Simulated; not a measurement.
# Cu4La4Se4O4, PBE: a self-consistent calculation at fixed positions

Program: an electronic-structure code (development build), plane waves with its own PAW datasets. The cell is a slab in vacuum. It was generated, and needn't be a real material.

## Input

Lengths are in Å, energies in eV and positions fractional. Keys for the starting density, mixing and convergence are left out.

```yaml
crystal:
  lattice:
    - [4.089217, 0.0, 0.0]
    - [-0.089287, -8.815765, 0.0]
    - [0.0, 0.0, 16.039256]
  atoms:
    - { symbol: Cu, position: [0.256578, 0.493276, 0.064267] }
    - { symbol: Cu, position: [0.248183, 0.489602, 0.320908] }
    - { symbol: Cu, position: [0.737151, 0.493059, 0.191809] }
    - { symbol: Cu, position: [0.728139, 0.488934, 0.44232] }
    - { symbol: La, position: [0.234528, 0.139213, 0.190507] }
    - { symbol: La, position: [0.226317, 0.133701, 0.4449] }
    - { symbol: La, position: [0.751572, 0.858095, 0.062532] }
    - { symbol: La, position: [0.740223, 0.851779, 0.318287] }
    - { symbol: Se, position: [0.239149, 0.665308, 0.19058] }
    - { symbol: Se, position: [0.242449, 0.659382, 0.446789] }
    - { symbol: Se, position: [0.755806, 0.325876, 0.064667] }
    - { symbol: Se, position: [0.728352, 0.320626, 0.320534] }
    - { symbol: O, position: [0.253324, 0.99719, 0.060476] }
    - { symbol: O, position: [0.240269, 0.994862, 0.318264] }
    - { symbol: O, position: [0.743398, 0.994512, 0.190262] }
    - { symbol: O, position: [0.729011, 0.989153, 0.445062] }
kpoints:
  mp_grid: { grid: [5, 2, 1], shift: [0.5, 0.5, 0.0] }
magnetization:
  spin_polarized: false
scf:
  occupations: { method: fermi_dirac }
  lower_state_search: "off"
hamiltonian:
  pseudopotentials: { kind: paw }
  xc: pbe
basis:
  ecutwfc: 420
```

## Result

- Free energy: -75664.6718 eV per cell, -4729.0420 eV per atom (its zero depends on the PAW datasets)
- Energy extrapolated to zero smearing: -75664.6629 eV per cell
- Valence electrons: 208
- k-points at the start of the run: 5
- Spin: not polarised

Electrons near each atom are the smooth valence density's integral over a sphere (radii in Å: Cu 1.40, La 1.40, Se 1.40, O 0.95). The spheres may overlap, only waves up to 11 Å⁻¹ are summed, and the values aren't ionic charges.

| Atom | Electrons |
|---|---|
| Cu 1 | 18.33 |
| Cu 2 | 18.48 |
| Cu 3 | 18.46 |
| Cu 4 | 18.36 |
| La 5 | 8.24 |
| La 6 | 8.21 |
| La 7 | 8.20 |
| La 8 | 8.26 |
| Se 9 | 15.14 |
| Se 10 | 15.00 |
| Se 11 | 15.02 |
| Se 12 | 15.17 |
| O 13 | 5.60 |
| O 14 | 5.68 |
| O 15 | 5.68 |
| O 16 | 5.60 |

Long-wave Fourier components of the smooth valence density, as the integral over the cell of the density times exp(-iG·r), in electrons:

| h k l | d, Å | Re | Im |
|---|---|---|---|
| 0 0 1 | 16.039 | -4.18 | -131 |
| 0 1 0 | 8.816 | -55.2 | -3.82 |
| 0 0 2 | 8.020 | 4.33 | 0.95 |
| 0 1 1 | 7.726 | -0.81 | 29.0 |
| 0 1 -1 | 7.726 | 4.79 | -41.8 |
| 0 1 2 | 5.932 | 0.34 | -0.66 |
| 0 1 -2 | 5.932 | -2.82 | 0.47 |
| 0 0 3 | 5.346 | -2.97 | -49.5 |
| 0 1 3 | 4.571 | -1.45 | -2.61 |
| 0 1 -3 | 4.571 | 5.35 | -34.2 |
| 0 2 0 | 4.408 | 54.6 | 6.17 |
| 0 2 1 | 4.250 | 1.98 | -16.9 |
| 0 2 -1 | 4.250 | -6.78 | 51.6 |
| 1 0 0 | 4.089 | -3.37 | -0.24 |

This state isn't known to be the ground state.
